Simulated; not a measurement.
# YCl6LiCs2, r2SCAN with spin-orbit coupling: a self-consistent calculation at fixed positions

Program: an electronic-structure code (development build), plane waves with its own PAW datasets. The cell is strained, with displaced atoms. It was generated, and needn't be a real material.

## Input

Lengths are in Å, energies in eV and positions fractional. Keys for the starting density, mixing and convergence are left out.

```yaml
crystal:
  lattice:
    - [-0.005758, 5.266796, 5.286117]
    - [5.304538, 0.038221, 5.242138]
    - [5.457018, 5.375296, -0.114258]
  atoms:
    - { symbol: "Y", position: [0.00647, 0.985098, 0.007661] }
    - { symbol: Cl, position: [0.789636, 0.186883, 0.265111] }
    - { symbol: Cl, position: [0.221308, 0.765539, 0.238296] }
    - { symbol: Cl, position: [0.270463, 0.747057, 0.735876] }
    - { symbol: Cl, position: [0.732384, 0.237658, 0.741087] }
    - { symbol: Cl, position: [0.244886, 0.281357, 0.720105] }
    - { symbol: Cl, position: [0.746215, 0.743792, 0.235021] }
    - { symbol: Li, position: [0.511676, 0.496065, 0.44574] }
    - { symbol: Cs, position: [0.278655, 0.22872, 0.250036] }
    - { symbol: Cs, position: [0.712417, 0.751924, 0.787091] }
kpoints:
  mp_grid: { grid: [3, 3, 3], shift: [0.0, 0.0, 0.5] }
magnetization:
  noncollinear: true
  spin_orbit: true
scf:
  occupations: { method: fermi_dirac }
hamiltonian:
  pseudopotentials: { kind: paw_fr }
  xc: r2scan
basis:
  ecutwfc: 500
```

## Result

- Free energy: -21929.0122 eV per cell, -2192.9012 eV per atom (its zero depends on the PAW datasets)
- Energy extrapolated to zero smearing: -21929.0122 eV per cell
- Valence electrons: 74
- k-points at the start of the run: 14
- Spin: spinor wavefunctions, with every site's spin moment under 0.01 μB

Electrons near each atom are the smooth valence density's integral over a sphere (radii in Å: Y 1.40, Cl 1.28, Li 1.40, Cs 1.40). The spheres may overlap, only waves up to 11 Å⁻¹ are summed, and the values aren't ionic charges.

| Atom | Electrons |
|---|---|
| Y 1 | 8.84 |
| Cl 2 | 6.29 |
| Cl 3 | 6.33 |
| Cl 4 | 6.23 |
| Cl 5 | 6.22 |
| Cl 6 | 6.23 |
| Cl 7 | 6.26 |
| Li 8 | 2.42 |
| Cs 9 | 6.67 |
| Cs 10 | 6.68 |

Long-wave Fourier components of the smooth valence density, as its integral over the cell times exp(-iG·r), in electrons:

| h k l | d, Å | Re | Im |
|---|---|---|---|
| 0 0 1 | 6.304 | 6.37 | -1.27 |
| 1 0 0 | 6.136 | 4.67 | -0.31 |
| 1 1 1 | 6.128 | 5.67 | -0.69 |
| 0 1 0 | 6.071 | 8.97 | 1.31 |
| 0 1 1 | 5.380 | 10.0 | 0.87 |
| 1 1 0 | 5.319 | 9.70 | 1.61 |
| 1 0 1 | 5.300 | 9.47 | -1.71 |
| 1 0 -1 | 3.839 | 7.41 | 4.04 |
| 1 1 2 | 3.828 | 7.47 | -0.87 |
| 0 1 -1 | 3.778 | 7.38 | 6.45 |
| 2 1 1 | 3.731 | 7.92 | -5.59 |
| 1 2 1 | 3.728 | 7.95 | 1.19 |
| 1 -1 0 | 3.725 | 8.34 | 1.64 |
| 0 1 2 | 3.292 | 1.74 | -0.95 |

This state isn't known to be the ground state.
